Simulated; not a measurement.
# Na4OI2, PBE: a self-consistent calculation at fixed positions

Program: an electronic-structure code (development build), plane waves with its own PAW datasets. The cell is strained, with displaced atoms. It was generated, and needn't be a real material.

## Input

Lengths are in Å, energies in eV and positions fractional. Keys for the starting density, mixing and convergence are left out.

```yaml
crystal:
  lattice:
    - [-0.014365, 4.742595, 0.013138]
    - [4.727751, -0.014365, -0.002772]
    - [2.361439, 2.341621, -8.092682]
  atoms:
    - { symbol: Na, position: [0.477126, 0.98985, 0.999755] }
    - { symbol: Na, position: [0.988301, 0.503404, 0.00342] }
    - { symbol: Na, position: [0.143397, 0.192228, 0.702596] }
    - { symbol: Na, position: [0.865811, 0.874102, 0.271694] }
    - { symbol: O, position: [0.000572, 0.010472, 0.996018] }
    - { symbol: I, position: [0.330836, 0.333717, 0.310128] }
    - { symbol: I, position: [0.695659, 0.697396, 0.688497] }
kpoints:
  mp_grid: { grid: [4, 4, 3], shift: [0.0, 0.5, 0.5] }
magnetization:
  spin_polarized: false
scf:
  occupations: { method: fermi_dirac, width: 0.0756 }
  lower_state_search: "off"
hamiltonian:
  pseudopotentials: { kind: paw }
  xc: pbe
basis:
  ecutwfc: 420
```

## Result

- Free energy: -21545.2628 eV per cell, -3077.8947 eV per atom (its zero depends on the PAW datasets)
- Energy extrapolated to zero smearing: -21545.2628 eV per cell
- Valence electrons: 76
- k-points at the start of the run: 24
- Spin: not polarised

Electrons near each atom are the smooth valence density's integral over a sphere (radii in Å: Na 1.40, O 0.95, I 1.40). The spheres may overlap, only waves up to 11 Å⁻¹ are summed, and the values aren't ionic charges.

| Atom | Electrons |
|---|---|
| Na 1 | 8.33 |
| Na 2 | 8.32 |
| Na 3 | 8.24 |
| Na 4 | 8.31 |
| O 5 | 5.56 |
| I 6 | 15.13 |
| I 7 | 15.13 |

Long-wave Fourier components of the smooth valence density, as the integral over the cell of the density times exp(-iG·r), in electrons:

| h k l | d, Å | Re | Im |
|---|---|---|---|
| 0 0 1 | 8.098 | 7.56 | -0.34 |
| 1 0 0 | 4.558 | 4.57 | 0.10 |
| 1 0 1 | 4.545 | -3.43 | 1.36 |
| 0 1 1 | 4.540 | -2.03 | 0.94 |
| 0 1 0 | 4.537 | 2.68 | -0.34 |
| 0 0 2 | 4.049 | -11.1 | -2.34 |
| 1 0 -1 | 3.573 | 15.9 | -1.14 |
| 0 1 2 | 3.559 | 14.7 | -0.51 |
| 0 1 -1 | 3.555 | 15.5 | 1.40 |
| 1 0 2 | 3.553 | 14.0 | -3.88 |
| 1 -1 0 | 3.358 | 26.9 | 1.88 |
| 1 1 1 | 3.338 | 25.4 | -7.70 |
| 1 -1 -1 | 3.107 | -17.7 | -1.33 |
| 1 -1 1 | 3.097 | -20.8 | -1.95 |

This state isn't known to be the ground state.
